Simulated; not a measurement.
# PrRu2Si2, LDA: a self-consistent calculation at fixed positions

Program: an electronic-structure code (development build), plane waves with its own PAW datasets. The cell is a known structure type with other elements put in, at an estimated volume. It was generated, and needn't be a real material.

## Input

Lengths are in Å, energies in eV and positions fractional. Keys for the starting density, mixing and convergence are left out.

```yaml
crystal:
  lattice:
    - [0.0, 4.255323, 0.0]
    - [4.255323, 0.0, 0.0]
    - [2.127662, 2.127662, -4.841447]
  atoms:
    - { symbol: Pr, position: [0.0, 0.0, 0.0] }
    - { symbol: Ru, position: [0.75, 0.25, 0.5] }
    - { symbol: Ru, position: [0.25, 0.75, 0.5] }
    - { symbol: Si, position: [0.354, 0.354, 0.292] }
    - { symbol: Si, position: [0.646, 0.646, 0.708] }
kpoints:
  mp_grid: { grid: [5, 5, 4], shift: [0.0, 0.0, 0.0] }
magnetization:
  spin_polarized: false
scf:
  occupations: { method: fermi_dirac }
  lower_state_search: "off"
hamiltonian:
  pseudopotentials: { kind: paw }
  xc: lda
basis:
  ecutwfc: 420
```

## Result

- Free energy: -19489.6873 eV per cell, -3897.9375 eV per atom (its zero depends on the PAW datasets)
- Energy extrapolated to zero smearing: -19489.4579 eV per cell
- Valence electrons: 53
- k-points at the start of the run: 33
- Spin: not polarised

Electrons near each atom are the smooth valence density's integral over a sphere (radii in Å: Pr 1.40, Ru 1.40, Si 1.40). The spheres may overlap, only waves up to 11 Å⁻¹ are summed, and the values aren't ionic charges.

| Atom | Electrons |
|---|---|
| Pr 1 | 10.39 |
| Ru 2 | 15.51 |
| Ru 3 | 15.51 |
| Si 4 | 3.94 |
| Si 5 | 3.94 |

Long-wave Fourier components of the smooth valence density, as its integral over the cell times exp(-iG·r), in electrons:

| h k l | d, Å | Re | Im |
|---|---|---|---|
| 0 0 1 | 4.841 | -18.4 | 0.00 |
| 0 1 0 | 3.896 | 5.31 | 0.00 |
| 1 0 0 | 3.896 | 5.31 | 0.00 |
| 0 1 1 | 3.896 | 5.31 | 0.00 |
| 1 0 1 | 3.896 | 5.31 | 0.00 |
| 1 1 1 | 3.009 | -11.7 | 0.00 |
| 1 -1 0 | 3.009 | -11.7 | 0.00 |
| 0 1 -1 | 2.572 | 5.52 | 0.00 |
| 1 0 -1 | 2.572 | 5.52 | 0.00 |
| 0 1 2 | 2.572 | 5.52 | 0.00 |
| 1 0 2 | 2.572 | 5.52 | 0.00 |
| 1 1 0 | 2.556 | 20.2 | 0.00 |
| 1 1 2 | 2.556 | 20.2 | 0.00 |
| 1 -1 1 | 2.556 | 20.2 | 0.00 |

This state isn't known to be the ground state.
